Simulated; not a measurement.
# Pd2Cl4, HSE06: a self-consistent calculation at fixed positions

Program: an electronic-structure code (development build), plane waves with its own PAW datasets. The cell matches entry 1010447 of the Crystallography Open Database, at 1.042 times its volume per atom.

## Input

Lengths are in Å, energies in eV and positions fractional. Keys for the starting density, mixing and convergence are left out.

```yaml
crystal:
  lattice:
    - [3.862797, 0.0, 0.0]
    - [0.0, 3.386284, 0.0]
    - [0.0, 0.0, 11.152432]
  atoms:
    - { symbol: Pd, position: [0.0, 0.5, 0.0], spin: 1.0 }
    - { symbol: Pd, position: [0.5, 0.0, 0.5], spin: 1.0 }
    - { symbol: Cl, position: [0.173, 0.0, 0.132] }
    - { symbol: Cl, position: [0.327, 0.5, 0.632] }
    - { symbol: Cl, position: [0.673, 0.5, 0.368] }
    - { symbol: Cl, position: [0.827, 0.0, 0.868] }
kpoints:
  mp_grid: { grid: [3, 3, 1], shift: [0, 0, 0] }
magnetization:
  spin_polarized: true
scf:
  occupations: { method: fermi_dirac }
hamiltonian:
  pseudopotentials: { kind: paw }
  xc: hse06
basis:
  ecutwfc: 420
```

## Result

The hybrid ran on the mesh above. Its free energy and density were then corrected to a 5×5×2 mesh, by adding the change that a PBE run showed between the two meshes.

- Free energy: -18274.7139 eV per cell, -3045.7857 eV per atom (its zero depends on the PAW datasets)
- Valence electrons: 64
- k-points at the start of the run: 4
- Spin: collinear, with every site's spin moment under 0.01 μB

Electrons near each atom are the smooth valence density's integral over a sphere (radii in Å: Pd 1.40, Cl 1.28). The spheres may overlap, only waves up to 11 Å⁻¹ are summed, and the values aren't ionic charges.

| Atom | Electrons |
|---|---|
| Pd 1 | 17.30 |
| Pd 2 | 17.30 |
| Cl 3 | 6.25 |
| Cl 4 | 6.25 |
| Cl 5 | 6.25 |
| Cl 6 | 6.25 |

Long-wave Fourier components of the smooth valence density, as its integral over the cell times exp(-iG·r), in electrons:

| h k l | d, Å | Re | Im |
|---|---|---|---|
| 0 0 2 | 5.576 | 29.2 | 0.00 |
| 1 0 1 | 3.650 | 31.7 | 0.00 |
| 1 0 -1 | 3.650 | 31.7 | 0.00 |
| 0 1 1 | 3.240 | -14.1 | 0.00 |
| 0 1 -1 | 3.240 | -14.1 | 0.00 |
| 1 0 2 | 3.175 | -12.9 | 0.00 |
| 1 0 -2 | 3.175 | 12.9 | 0.00 |
| 0 0 4 | 2.788 | 9.64 | 0.00 |
| 1 0 3 | 2.679 | 16.7 | 0.00 |
| 1 0 -3 | 2.679 | 16.7 | 0.00 |
| 1 1 0 | 2.546 | -15.2 | 0.00 |
| 1 -1 0 | 2.546 | -15.2 | 0.00 |
| 0 1 3 | 2.503 | -28.0 | 0.00 |
| 0 1 -3 | 2.503 | -28.0 | 0.00 |

This state isn't known to be the ground state.
